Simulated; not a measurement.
# SnF2N2H4, r2SCAN: a self-consistent calculation at fixed positions

Program: an electronic-structure code (development build), plane waves with its own PAW datasets. The cell is strained, with displaced atoms. It was generated, and needn't be a real material.

## Input

Lengths are in Å, energies in eV and positions fractional. Keys for the starting density, mixing and convergence are left out.

```yaml
crystal:
  lattice:
    - [0.018765, 3.297086, 0.032449]
    - [5.590622, -1.61766, 0.081606]
    - [1.341086, -0.040583, -4.776977]
  atoms:
    - { symbol: Sn, position: [0.996447, 0.00282, 0.989613] }
    - { symbol: F, position: [0.889523, 0.769272, 0.73226] }
    - { symbol: F, position: [0.121252, 0.22545, 0.250562] }
    - { symbol: "N", position: [0.608203, 0.225881, 0.770663] }
    - { symbol: "N", position: [0.411744, 0.790478, 0.236559] }
    - { symbol: H, position: [0.605562, 0.21956, 0.567792] }
    - { symbol: H, position: [0.412264, 0.779886, 0.426303] }
    - { symbol: H, position: [0.687012, 0.401637, 0.774987] }
    - { symbol: H, position: [0.286664, 0.594847, 0.219449] }
kpoints:
  mp_grid: { grid: [6, 4, 4], shift: [0.0, 0.0, 0.5] }
magnetization:
  spin_polarized: false
scf:
  occupations: { method: fermi_dirac }
  lower_state_search: "off"
hamiltonian:
  pseudopotentials: { kind: paw }
  xc: r2scan
basis:
  ecutwfc: 500
```

## Result

- Free energy: -8494.8284 eV per cell, -943.8698 eV per atom (its zero depends on the PAW datasets)
- Energy extrapolated to zero smearing: -8494.8284 eV per cell
- Valence electrons: 42
- k-points at the start of the run: 48
- Spin: not polarised

Electrons near each atom are the smooth valence density's integral over a sphere (radii in Å: Sn 1.40, F 0.96, N 1.02, H 0.66). The spheres may overlap, only waves up to 11 Å⁻¹ are summed, and the values aren't ionic charges.

| Atom | Electrons |
|---|---|
| Sn 1 | 12.46 |
| F 2 | 6.73 |
| F 3 | 6.74 |
| N 4 | 5.38 |
| N 5 | 5.33 |
| H 6 | 0.95 |
| H 7 | 1.14 |
| H 8 | 1.00 |
| H 9 | 0.77 |

Long-wave Fourier components of the smooth valence density, as its integral over the cell times exp(-iG·r), in electrons:

| h k l | d, Å | Re | Im |
|---|---|---|---|
| 0 1 0 | 5.418 | 13.9 | -0.28 |
| 0 0 1 | 4.799 | 9.82 | 0.58 |
| 0 1 1 | 4.153 | 6.85 | -1.02 |
| 0 1 -1 | 3.211 | 11.1 | -0.90 |
| 1 0 0 | 3.168 | 9.66 | 0.29 |
| 1 -1 0 | 3.140 | 10.5 | -0.03 |
| 1 -1 -1 | 2.746 | -5.30 | 0.45 |
| 1 0 1 | 2.714 | -4.73 | 0.76 |
| 0 2 0 | 2.709 | -9.17 | 0.01 |
| 0 2 1 | 2.666 | 7.15 | -0.24 |
| 1 0 -1 | 2.579 | 18.0 | -0.98 |
| 1 -1 1 | 2.523 | 18.1 | 0.64 |
| 1 1 0 | 2.454 | 4.74 | -0.12 |
| 0 1 2 | 2.434 | 6.80 | 0.75 |

This state isn't known to be the ground state.
